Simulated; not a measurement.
# SF3, PBE: a self-consistent calculation at fixed positions

Program: an electronic-structure code (development build), plane waves with its own PAW datasets. The system is an isolated atom, molecule or cluster in a periodic box.

## Input

Lengths are in Å, energies in eV and positions fractional. Keys for the starting density, mixing and convergence are left out.

```yaml
crystal:
  lattice:
    - [14.190941, 0.0, 0.0]
    - [0.0, 14.190941, 0.0]
    - [0.0, 0.0, 14.190941]
  atoms:
    - { symbol: S, position: [0.5, 0.5, 0.5] }
    - { symbol: F, position: [0.605565038, 0.5, 0.543367892] }
    - { symbol: F, position: [0.447217481, 0.591422004, 0.543367892] }
    - { symbol: F, position: [0.447217481, 0.408577996, 0.543367892] }
kpoints:
  mp_grid: { grid: [1, 1, 1], shift: [0.0, 0.0, 0.0] }
magnetization:
  spin_polarized: false
scf:
  occupations: { method: methfessel_paxton, width: 0.0109 }
  lower_state_search: "off"
hamiltonian:
  pseudopotentials: { kind: paw }
  xc: pbe
basis:
  ecutwfc: 420
```

## Result

- Free energy: -3321.6955 eV per cell, -830.4239 eV per atom (its zero depends on the PAW datasets)
- Energy extrapolated to zero smearing: -3321.6945 eV per cell
- Valence electrons: 27
- k-points at the start of the run: 1
- Spin: not polarised

Electrons near each atom are the smooth valence density's integral over a sphere (radii in Å: S 1.32, F 0.96). The spheres may overlap, only waves up to 11 Å⁻¹ are summed, and the values aren't ionic charges.

| Atom | Electrons |
|---|---|
| S 1 | 7.05 |
| F 2 | 6.74 |
| F 3 | 6.74 |
| F 4 | 6.74 |

Long-wave Fourier components of the smooth valence density, as its integral over the cell times exp(-iG·r), in electrons:

| h k l | d, Å | Re | Im |
|---|---|---|---|
| 0 0 1 | 14.191 | -25.7 | 5.66 |
| 0 1 0 | 14.191 | -24.2 | 0.00 |
| 1 0 0 | 14.191 | -24.2 | -0.25 |
| 0 1 1 | 10.034 | 23.1 | -4.98 |
| 0 1 -1 | 10.034 | 23.1 | 4.98 |
| 1 0 1 | 10.034 | 23.1 | -4.74 |
| 1 0 -1 | 10.034 | 23.0 | 5.22 |
| 1 1 0 | 10.034 | 21.6 | -0.48 |
| 1 -1 0 | 10.034 | 21.6 | -0.48 |
| 1 1 1 | 8.193 | -20.5 | 4.81 |
| 1 1 -1 | 8.193 | -20.7 | -3.89 |
| 1 -1 1 | 8.193 | -20.5 | 4.81 |
| 1 -1 -1 | 8.193 | -20.7 | -3.89 |
| 0 0 2 | 7.096 | 22.0 | -10.5 |

This state isn't known to be the ground state.
